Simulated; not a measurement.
# Ti2Ge2Er2, PBE: a self-consistent calculation at fixed positions

Program: an electronic-structure code (development build), plane waves with its own PAW datasets. The cell is a known structure type with other elements put in, then strained and with its atoms displaced. It was generated, and needn't be a real material.

## Input

Lengths are in Å, energies in eV and positions fractional. Keys for the starting density, mixing and convergence are left out.

```yaml
crystal:
  lattice:
    - [4.048757, 0.066371, 0.006045]
    - [0.066371, 3.98692, -0.004081]
    - [0.011426, -0.007714, 7.587074]
  atoms:
    - { symbol: Ti, position: [0.743955, 0.225471, 0.995192] }
    - { symbol: Ti, position: [0.219587, 0.758063, 0.004185] }
    - { symbol: Ge, position: [0.238803, 0.272107, 0.253916] }
    - { symbol: Ge, position: [0.763756, 0.748781, 0.76311] }
    - { symbol: Er, position: [0.235686, 0.266311, 0.667315] }
    - { symbol: Er, position: [0.769105, 0.740033, 0.355013] }
kpoints:
  mp_grid: { grid: [5, 5, 3], shift: [0.5, 0.5, 0.0] }
magnetization:
  spin_polarized: false
scf:
  occupations: { method: fermi_dirac }
  lower_state_search: "off"
hamiltonian:
  pseudopotentials: { kind: paw }
  xc: pbe
basis:
  ecutwfc: 420
```

## Result

- Free energy: -37764.8140 eV per cell, -6294.1357 eV per atom (its zero depends on the PAW datasets)
- Energy extrapolated to zero smearing: -37764.2153 eV per cell
- Valence electrons: 96
- k-points at the start of the run: 38
- Spin: not polarised

Electrons near each atom are the smooth valence density's integral over a sphere (radii in Å: Ti 1.40, Ge 1.40, Er 1.40). The spheres may overlap, only waves up to 11 Å⁻¹ are summed, and the values aren't ionic charges.

| Atom | Electrons |
|---|---|
| Ti 1 | 10.95 |
| Ti 2 | 10.96 |
| Ge 3 | 13.16 |
| Ge 4 | 13.26 |
| Er 5 | 20.08 |
| Er 6 | 20.06 |

Long-wave Fourier components of the smooth valence density, as its integral over the cell times exp(-iG·r), in electrons:

| h k l | d, Å | Re | Im |
|---|---|---|---|
| 0 0 1 | 7.587 | 0.19 | 1.58 |
| 1 0 0 | 4.047 | 6.77 | 0.08 |
| 0 1 0 | 3.985 | -2.64 | 0.25 |
| 0 0 2 | 3.793 | -17.3 | 4.22 |
| 1 0 1 | 3.575 | 4.30 | -0.70 |
| 1 0 -1 | 3.566 | -5.42 | -0.41 |
| 0 1 -1 | 3.531 | -2.69 | -1.46 |
| 0 1 1 | 3.525 | 9.01 | 0.13 |
| 1 1 0 | 2.888 | -33.5 | 4.74 |
| 1 -1 0 | 2.794 | 32.2 | 0.35 |
| 1 0 2 | 2.772 | -28.2 | 4.43 |
| 1 0 -2 | 2.764 | 25.3 | 3.14 |
| 0 1 -2 | 2.751 | 28.9 | 3.22 |
| 0 1 2 | 2.745 | -21.5 | 3.96 |

This state isn't known to be the ground state.
